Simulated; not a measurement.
# CdHg3O2Ni3H2, r2SCAN +U: a self-consistent calculation at fixed positions

Program: an electronic-structure code (development build), plane waves with its own PAW datasets. The cell is a stack of two films. It was generated, and needn't be a real material.

## Input

Lengths are in Å, energies in eV and positions fractional. Keys for the starting density, mixing and convergence are left out.

```yaml
crystal:
  lattice:
    - [4.231155, -0.002133, 0.004611]
    - [2.103686, 3.669162, -0.01154]
    - [0.011466, -0.039661, 10.597801]
  atoms:
    - { symbol: Cd, position: [0.824765, 0.156839, 0.33698] }
    - { symbol: Hg, position: [0.337776, 0.616339, 0.149983] }
    - { symbol: O, position: [0.178814, 0.454215, 0.039089] }
    - { symbol: O, position: [0.51826, 0.803403, 0.250106] }
    - { symbol: Hg, position: [0.345249, 0.268886, 0.566055] }
    - { symbol: Hg, position: [0.67879, 0.60982, 0.847399] }
    - { symbol: Ni, position: [0.661791, 0.114318, 0.845023], spin: 2.0 }
    - { symbol: Ni, position: [0.155654, 0.621842, 0.84469], spin: 2.0 }
    - { symbol: Ni, position: [0.162418, 0.110041, 0.836913], spin: 2.0 }
    - { symbol: H, position: [0.665013, 0.587026, 0.497857] }
    - { symbol: H, position: [0.035004, 0.913705, 0.653177] }
kpoints:
  mp_grid: { grid: [5, 5, 2], shift: [0.0, 0.0, 0.0] }
magnetization:
  spin_polarized: true
scf:
  occupations: { method: fermi_dirac }
hamiltonian:
  pseudopotentials: { kind: paw }
  xc: r2scan
  hubbard:
    projectors: all-electron-ortho-atomic
    sites: [{ species: Ni, l: d, u_eff: 5.18 }]
basis:
  ecutwfc: 500
```

## Result

- Free energy: -68430.7917 eV per cell, -6220.9811 eV per atom (its zero depends on the PAW datasets)
- Energy extrapolated to zero smearing: -68430.7586 eV per cell
- Valence electrons: 148
- k-points at the start of the run: 26
- Spin: collinear
- Total spin moment of the cell: about 3.0 μB

Electrons near each atom are the smooth valence density's integral over a sphere (radii in Å: Cd 1.40, Hg 1.40, O 0.95, Ni 1.38, H 0.66). The spheres may overlap, only waves up to 11 Å⁻¹ are summed, and the values aren't ionic charges. The spin moments are the program's own, from other spheres that don't overlap.

| Atom | Electrons | Spin moment, μB |
|---|---|---|
| Cd 1 | 18.45 | 0.01 |
| Hg 2 | 20.18 | 0.00 |
| O 3 | 5.95 | 0.07 |
| O 4 | 5.83 | 0.01 |
| Hg 5 | 18.49 | -0.01 |
| Hg 6 | 20.24 | 0.02 |
| Ni 7 | 19.32 | 0.92 |
| Ni 8 | 19.49 | 0.85 |
| Ni 9 | 19.31 | 0.91 |
| H 10 | 0.50 | -0.01 |
| H 11 | 0.53 | 0.00 |

Long-wave Fourier components of the smooth valence density, as its integral over the cell times exp(-iG·r), in electrons:

| h k l | d, Å | Re | Im |
|---|---|---|---|
| 0 0 1 | 10.598 | 27.7 | 29.0 |
| 0 0 2 | 5.299 | -27.0 | 43.9 |
| 1 0 0 | 3.672 | -9.32 | -13.4 |
| 0 1 0 | 3.670 | -6.41 | -12.9 |
| 1 1 0 | 3.660 | 12.3 | 14.4 |
| 0 0 3 | 3.533 | -56.3 | 20.7 |
| 0 1 -1 | 3.476 | -19.9 | 21.1 |
| 1 0 1 | 3.475 | 8.33 | -3.02 |
| 1 0 -1 | 3.463 | -3.65 | -11.0 |
| 1 1 -1 | 3.461 | 9.20 | 22.2 |
| 0 1 1 | 3.460 | -6.18 | 25.0 |
| 1 1 1 | 3.457 | 2.81 | -26.1 |
| 0 1 -2 | 3.028 | -17.4 | -28.7 |
| 1 0 2 | 3.026 | -32.7 | 5.72 |

This state isn't known to be the ground state.
